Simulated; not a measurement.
# Mo2InO8Rb, a composed functional: a self-consistent calculation at fixed positions

Program: an electronic-structure code (development build), plane waves with its own PAW datasets. The cell is strained, with displaced atoms. It was generated, and needn't be a real material.

## Input

Lengths are in Å, energies in eV and positions fractional. Keys for the starting density, mixing and convergence are left out.

```yaml
crystal:
  lattice:
    - [5.78542, -0.005589, -0.196951]
    - [-2.89755, 5.175741, 0.124802]
    - [-0.258098, 0.039836, 7.788423]
  atoms:
    - { symbol: Mo, position: [0.335696, 0.665202, 0.215629] }
    - { symbol: Mo, position: [0.658918, 0.303084, 0.749314] }
    - { symbol: In, position: [0.01023, 0.992913, 0.985418] }
    - { symbol: O, position: [0.336694, 0.663777, 0.483559] }
    - { symbol: O, position: [0.67638, 0.338529, 0.489187] }
    - { symbol: Rb, position: [0.970036, 0.975873, 0.493815] }
    - { symbol: O, position: [0.161965, 0.280683, 0.184284] }
    - { symbol: O, position: [0.71117, 0.860476, 0.181892] }
    - { symbol: O, position: [0.200434, 0.880086, 0.175556] }
    - { symbol: O, position: [0.258887, 0.109837, 0.846471] }
    - { symbol: O, position: [0.874879, 0.70801, 0.828091] }
    - { symbol: O, position: [0.85802, 0.15299, 0.860259] }
kpoints:
  mp_grid: { grid: [4, 4, 3], shift: [0.0, 0.0, 0.5] }
magnetization:
  spin_polarized: false
scf:
  occupations: { method: fermi_dirac }
  lower_state_search: "off"
hamiltonian:
  pseudopotentials: { kind: paw }
  xc:
    exchange: { pbe: { weight: 1.0, kappa: 0.878, mu: 0.1431 } }
    correlation: pbe
total_charge: 2
basis:
  ecutwfc: 420
```

## Result

- Free energy: -23052.6027 eV per cell, -1921.0502 eV per atom (its zero depends on the PAW datasets)
- Energy extrapolated to zero smearing: -23052.4114 eV per cell
- Valence electrons: 96
- k-points at the start of the run: 26
- Spin: not polarised

Electrons near each atom are the smooth valence density's integral over a sphere (radii in Å: Mo 1.40, In 1.40, O 0.95, Rb 1.40). The spheres may overlap, only waves up to 11 Å⁻¹ are summed, and the values aren't ionic charges.

| Atom | Electrons |
|---|---|
| Mo 1 | 12.83 |
| Mo 2 | 12.20 |
| In 3 | 13.00 |
| O 4 | 5.26 |
| O 5 | 5.29 |
| Rb 6 | 7.43 |
| O 7 | 5.46 |
| O 8 | 5.50 |
| O 9 | 5.63 |
| O 10 | 5.67 |
| O 11 | 5.48 |
| O 12 | 5.68 |

Long-wave Fourier components of the smooth valence density, as its integral over the cell times exp(-iG·r), in electrons:

| h k l | d, Å | Re | Im |
|---|---|---|---|
| 0 0 1 | 7.775 | 11.8 | -1.40 |
| 0 1 0 | 5.173 | 14.6 | 0.45 |
| 1 -1 0 | 5.046 | 8.98 | -0.46 |
| 1 0 0 | 5.040 | 10.3 | -1.24 |
| 1 -1 -1 | 4.361 | -11.5 | 1.10 |
| 1 0 -1 | 4.337 | 34.9 | -7.86 |
| 0 1 1 | 4.327 | 35.5 | 1.88 |
| 0 1 -1 | 4.287 | -7.08 | -1.37 |
| 1 0 1 | 4.129 | -9.64 | -0.70 |
| 1 -1 1 | 4.115 | 33.5 | -0.79 |
| 0 0 2 | 3.887 | -8.72 | 2.18 |
| 1 -1 -2 | 3.179 | 4.36 | -3.01 |
| 1 0 -2 | 3.161 | 19.0 | -4.28 |
| 0 1 2 | 3.123 | 16.1 | 3.57 |

This state isn't known to be the ground state.
